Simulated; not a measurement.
# Re2Br6, PBE with spin-orbit coupling: a self-consistent calculation at fixed positions

Program: an electronic-structure code (development build), plane waves with its own PAW datasets. The cell is a known structure type with other elements put in, at an estimated volume. It was generated, and needn't be a real material.

## Input

Lengths are in Å, energies in eV and positions fractional. Keys for the starting density, mixing and convergence are left out.

```yaml
crystal:
  lattice:
    - [3.50455429, 6.07006534, 0.0]
    - [-3.50455429, 6.07006534, 0.0]
    - [0.0, 0.0, 6.47706455]
  atoms:
    - { symbol: Re, position: [0.3333, 0.3334, 0.25], spin: 2, spin_axis: [0.0, 0.0, 1.0] }
    - { symbol: Re, position: [0.6666, 0.6667, 0.75], spin: 2, spin_axis: [0.0, 0.0, 1.0] }
    - { symbol: Br, position: [0.3333, 0.6667, 0.0] }
    - { symbol: Br, position: [0.3333, 0.0, 0.5] }
    - { symbol: Br, position: [0.0, 0.3333, 0.0] }
    - { symbol: Br, position: [0.6667, 0.3333, 0.5] }
    - { symbol: Br, position: [0.6667, 0.0, 0.0] }
    - { symbol: Br, position: [0.0, 0.6667, 0.5] }
kpoints:
  mp_grid: { grid: [3, 3, 3], shift: [0.0, 0.0, 0.5] }
magnetization:
  noncollinear: true
  spin_orbit: true
scf:
  occupations: { method: cold, width: 0.1268 }
hamiltonian:
  pseudopotentials: { kind: paw_fr }
  xc: pbe
basis:
  ecutwfc: 420
```

## Result

- Free energy: -38488.1113 eV per cell, -4811.0139 eV per atom (its zero depends on the PAW datasets)
- Energy extrapolated to zero smearing: -38488.1135 eV per cell
- Valence electrons: 72
- k-points at the start of the run: 18
- Spin: spinor wavefunctions
- Total spin moment of the cell: about (0.0, 0.0, 6.6) μB

Electrons near each atom are the smooth valence density's integral over a sphere (radii in Å: Re 1.40, Br 1.40). The spheres may overlap, only waves up to 11 Å⁻¹ are summed, and the values aren't ionic charges. The spin moments are the program's own, under a smooth weight round each atom that overlaps its neighbours', so an atom can show some of a neighbour's spin and they needn't add up to the total.

| Atom | Electrons | Spin moment (x, y, z), μB |
|---|---|---|
| Re 1 | 12.90 | 0.00, 0.00, 2.10 |
| Re 2 | 12.90 | 0.00, 0.00, 2.10 |
| Br 3 | 5.96 | 0.00, 0.00, 0.05 |
| Br 4 | 5.96 | 0.00, 0.00, 0.05 |
| Br 5 | 5.96 | 0.00, 0.00, 0.05 |
| Br 6 | 5.96 | 0.00, 0.00, 0.05 |
| Br 7 | 5.96 | 0.00, 0.00, 0.05 |
| Br 8 | 5.96 | 0.00, 0.00, 0.05 |

Long-wave Fourier components of the smooth valence density, as the integral over the cell of the density times exp(-iG·r), in electrons:

| h k l | d, Å | Re | Im |
|---|---|---|---|
| 0 1 0 | 6.070 | -12.5 | 0.00 |
| 1 0 0 | 6.070 | -12.5 | 0.00 |
| 1 1 0 | 6.070 | -12.5 | 0.00 |
| 0 1 1 | 4.429 | -18.7 | 0.01 |
| 0 1 -1 | 4.429 | 18.7 | -0.01 |
| 1 0 1 | 4.429 | -18.7 | -0.01 |
| 1 0 -1 | 4.429 | 18.7 | 0.01 |
| 1 1 1 | 4.429 | 18.7 | 0.00 |
| 1 1 -1 | 4.429 | -18.7 | 0.00 |
| 1 -1 0 | 3.505 | 7.84 | 0.01 |
| 1 2 0 | 3.505 | 7.84 | -0.01 |
| 2 1 0 | 3.505 | 7.84 | 0.01 |
| 0 0 2 | 3.239 | 1.74 | 0.00 |
| 1 -1 1 | 3.082 | 0.00 | 15.4 |

This state isn't known to be the ground state.
